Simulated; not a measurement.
# PtSnNi, PBEsol: a self-consistent calculation at fixed positions

Program: an electronic-structure code (development build), plane waves with its own PAW datasets. The cell is a known structure type with other elements put in, then strained and with its atoms displaced. It was generated, and needn't be a real material.

## Input

Lengths are in Å, energies in eV and positions fractional. Keys for the starting density, mixing and convergence are left out.

```yaml
crystal:
  lattice:
    - [0.091673, 3.092579, 3.089388]
    - [3.176667, 0.004501, 3.176559]
    - [3.104387, 3.107471, 0.076781]
  atoms:
    - { symbol: Pt, position: [0.485615, 0.558093, 0.526871] }
    - { symbol: Sn, position: [0.963842, 0.058114, 0.957049] }
    - { symbol: Ni, position: [0.130466, 0.315851, 0.277044] }
kpoints:
  mp_grid: { grid: [5, 5, 5], shift: [0.0, 0.5, 0.0] }
magnetization:
  spin_polarized: false
scf:
  occupations: { method: fermi_dirac }
  lower_state_search: "off"
hamiltonian:
  pseudopotentials: { kind: paw }
  xc: pbesol
basis:
  ecutwfc: 420
```

## Result

- Free energy: -24138.1546 eV per cell, -8046.0515 eV per atom (its zero depends on the PAW datasets)
- Energy extrapolated to zero smearing: -24138.1099 eV per cell
- Valence electrons: 50
- k-points at the start of the run: 63
- Spin: not polarised

Electrons near each atom are the smooth valence density's integral over a sphere (radii in Å: Pt 1.40, Sn 1.40, Ni 1.38). The spheres may overlap, only waves up to 11 Å⁻¹ are summed, and the values aren't ionic charges.

| Atom | Electrons |
|---|---|
| Pt 1 | 16.95 |
| Sn 2 | 12.21 |
| Ni 3 | 17.86 |

Long-wave Fourier components of the smooth valence density, as its integral over the cell times exp(-iG·r), in electrons:

| h k l | d, Å | Re | Im |
|---|---|---|---|
| 1 1 1 | 3.640 | -4.56 | 21.2 |
| 0 1 0 | 3.633 | -8.96 | -12.3 |
| 0 0 1 | 3.522 | -5.85 | -9.78 |
| 1 0 0 | 3.499 | 6.57 | -9.63 |
| 1 0 1 | 3.098 | 6.87 | -4.55 |
| 0 1 1 | 3.091 | 6.33 | 1.16 |
| 1 1 0 | 3.091 | 5.92 | -8.79 |
| 1 2 1 | 2.246 | 22.2 | -9.71 |
| 1 1 2 | 2.195 | 22.6 | -2.00 |
| 0 1 -1 | 2.192 | 22.8 | -7.59 |
| 2 1 1 | 2.184 | 19.2 | 8.42 |
| 1 -1 0 | 2.181 | 15.9 | 16.8 |
| 1 0 -1 | 2.130 | 19.2 | 10.4 |
| 1 2 2 | 1.895 | -2.43 | -4.13 |

This state isn't known to be the ground state.
